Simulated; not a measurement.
# Sb2Na2Ti2O, PBE +U: a self-consistent calculation at fixed positions

Program: an electronic-structure code (development build), plane waves with its own PAW datasets. The cell is strained, with displaced atoms. It was generated, and needn't be a real material.

## Input

Lengths are in Å, energies in eV and positions fractional. Keys for the starting density, mixing and convergence are left out.

```yaml
crystal:
  lattice:
    - [0.078325, 4.127669, 0.060732]
    - [4.104268, 0.078325, -0.016368]
    - [2.123929, 1.981917, -8.43559]
  atoms:
    - { symbol: Sb, position: [0.145138, 0.135228, 0.749991] }
    - { symbol: Sb, position: [0.887585, 0.897314, 0.238722] }
    - { symbol: Na, position: [0.32021, 0.31327, 0.362528] }
    - { symbol: Na, position: [0.697941, 0.687446, 0.623684] }
    - { symbol: Ti, position: [0.473435, 0.998195, 0.99499] }
    - { symbol: Ti, position: [0.988186, 0.511816, 0.997301] }
    - { symbol: O, position: [0.495794, 0.496811, 0.99812] }
kpoints:
  mp_grid: { grid: [5, 5, 2], shift: [0.0, 0.0, 0.5] }
magnetization:
  spin_polarized: true
scf:
  occupations: { method: fermi_dirac, width: 0.1327 }
hamiltonian:
  pseudopotentials: { kind: paw }
  xc: pbe
  hubbard: { projectors: atomic, sites: [{ species: Ti, l: d, u_eff: 6.06 }] }
basis:
  ecutwfc: 420
```

## Result

- Free energy: -21501.9862 eV per cell, -3071.7123 eV per atom (its zero depends on the PAW datasets)
- Energy extrapolated to zero smearing: -21501.9406 eV per cell
- Valence electrons: 78
- k-points at the start of the run: 25
- Spin: collinear
- Total spin moment of the cell: about 2.5 μB

Electrons near each atom are the smooth valence density's integral over a sphere (radii in Å: Sb 1.40, Na 1.40, Ti 1.40, O 0.95). The spheres may overlap, only waves up to 11 Å⁻¹ are summed, and the values aren't ionic charges. The spin moments are the program's own, from other spheres that don't overlap.

| Atom | Electrons | Spin moment, μB |
|---|---|---|
| Sb 1 | 13.28 | -0.13 |
| Sb 2 | 13.29 | -0.15 |
| Na 3 | 8.31 | -0.02 |
| Na 4 | 8.31 | -0.02 |
| Ti 5 | 11.08 | 1.01 |
| Ti 6 | 11.06 | 1.02 |
| O 7 | 5.79 | -0.11 |

Long-wave Fourier components of the smooth valence density, as its integral over the cell times exp(-iG·r), in electrons:

| h k l | d, Å | Re | Im |
|---|---|---|---|
| 0 0 1 | 8.455 | 17.4 | 0.14 |
| 0 0 2 | 4.227 | -0.34 | -0.70 |
| 1 0 0 | 4.034 | 4.64 | -2.20 |
| 0 1 1 | 3.994 | 4.31 | -0.56 |
| 1 0 1 | 3.980 | 5.18 | -2.14 |
| 0 1 0 | 3.978 | 5.26 | -0.97 |
| 1 0 -1 | 3.376 | -5.34 | -0.12 |
| 0 1 2 | 3.330 | -4.89 | 2.22 |
| 0 1 -1 | 3.303 | -4.20 | 1.66 |
| 1 0 2 | 3.283 | -3.58 | -0.40 |
| 1 1 1 | 2.966 | 20.8 | -4.59 |
| 1 -1 0 | 2.854 | 20.5 | -2.84 |
| 0 0 3 | 2.818 | 26.3 | 2.28 |
| 1 1 0 | 2.811 | -18.4 | -0.55 |

This state isn't known to be the ground state.
